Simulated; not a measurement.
# Er2SrNiF5, r2SCAN: a self-consistent calculation at fixed positions

Program: an electronic-structure code (development build), plane waves with its own PAW datasets. The cell is a known structure type with other elements put in, at an estimated volume. It was generated, and needn't be a real material.

## Input

Lengths are in Å, energies in eV and positions fractional. Keys for the starting density, mixing and convergence are left out.

```yaml
crystal:
  lattice:
    - [0.0, 5.926144, 0.0]
    - [3.875944, 0.0, 0.0]
    - [1.937972, 2.963072, -5.831448]
  atoms:
    - { symbol: Er, position: [0.2027, 0.2027, 0.5946] }
    - { symbol: Er, position: [0.7973, 0.7973, 0.4054] }
    - { symbol: Sr, position: [0.5, 0.0, 0.0] }
    - { symbol: Ni, position: [0.0, 0.5, 0.0] }
    - { symbol: F, position: [0.3892, 0.6483, 0.7034] }
    - { symbol: F, position: [0.9074, 0.6483, 0.7034] }
    - { symbol: F, position: [0.6108, 0.3517, 0.2966] }
    - { symbol: F, position: [0.0926, 0.3517, 0.2966] }
    - { symbol: F, position: [0.0, 0.0, 0.0] }
kpoints:
  mp_grid: { grid: [4, 5, 3], shift: [0.5, 0.0, 0.5] }
magnetization:
  spin_polarized: false
scf:
  occupations: { method: fermi_dirac, width: 0.1225 }
  lower_state_search: standard
hamiltonian:
  pseudopotentials: { kind: paw }
  xc: r2scan
basis:
  ecutwfc: 500
```

## Result

- Free energy: -37651.3582 eV per cell, -4183.4842 eV per atom (its zero depends on the PAW datasets)
- Energy extrapolated to zero smearing: -37650.8412 eV per cell
- Valence electrons: 107
- k-points at the start of the run: 30
- Spin: not polarised

Electrons near each atom are the smooth valence density's integral over a sphere (radii in Å: Er 1.40, Sr 1.40, Ni 1.38, F 0.96). The spheres may overlap, only waves up to 11 Å⁻¹ are summed, and the values aren't ionic charges.

| Atom | Electrons |
|---|---|
| Er 1 | 20.10 |
| Er 2 | 20.10 |
| Sr 3 | 7.98 |
| Ni 4 | 17.88 |
| F 5 | 6.74 |
| F 6 | 6.74 |
| F 7 | 6.74 |
| F 8 | 6.74 |
| F 9 | 6.81 |

Long-wave Fourier components of the smooth valence density, as its integral over the cell times exp(-iG·r), in electrons:

| h k l | d, Å | Re | Im |
|---|---|---|---|
| 0 0 1 | 5.831 | -8.74 | 0.00 |
| 1 0 0 | 5.283 | 27.3 | 0.00 |
| 1 0 1 | 5.283 | 27.3 | 0.00 |
| 0 1 0 | 3.678 | -8.00 | 0.00 |
| 0 1 1 | 3.678 | -8.00 | 0.00 |
| 1 0 2 | 3.251 | -10.1 | 0.00 |
| 1 0 -1 | 3.251 | -10.1 | 0.00 |
| 1 1 1 | 3.244 | 15.6 | 0.00 |
| 1 -1 0 | 3.244 | 15.6 | 0.00 |
| 2 0 1 | 2.963 | 31.1 | 0.00 |
| 0 0 2 | 2.916 | 16.0 | 0.00 |
| 1 1 0 | 2.835 | -35.5 | 0.00 |
| 1 1 2 | 2.835 | -35.5 | 0.00 |
| 1 -1 1 | 2.835 | -35.5 | 0.00 |

This state isn't known to be the ground state.
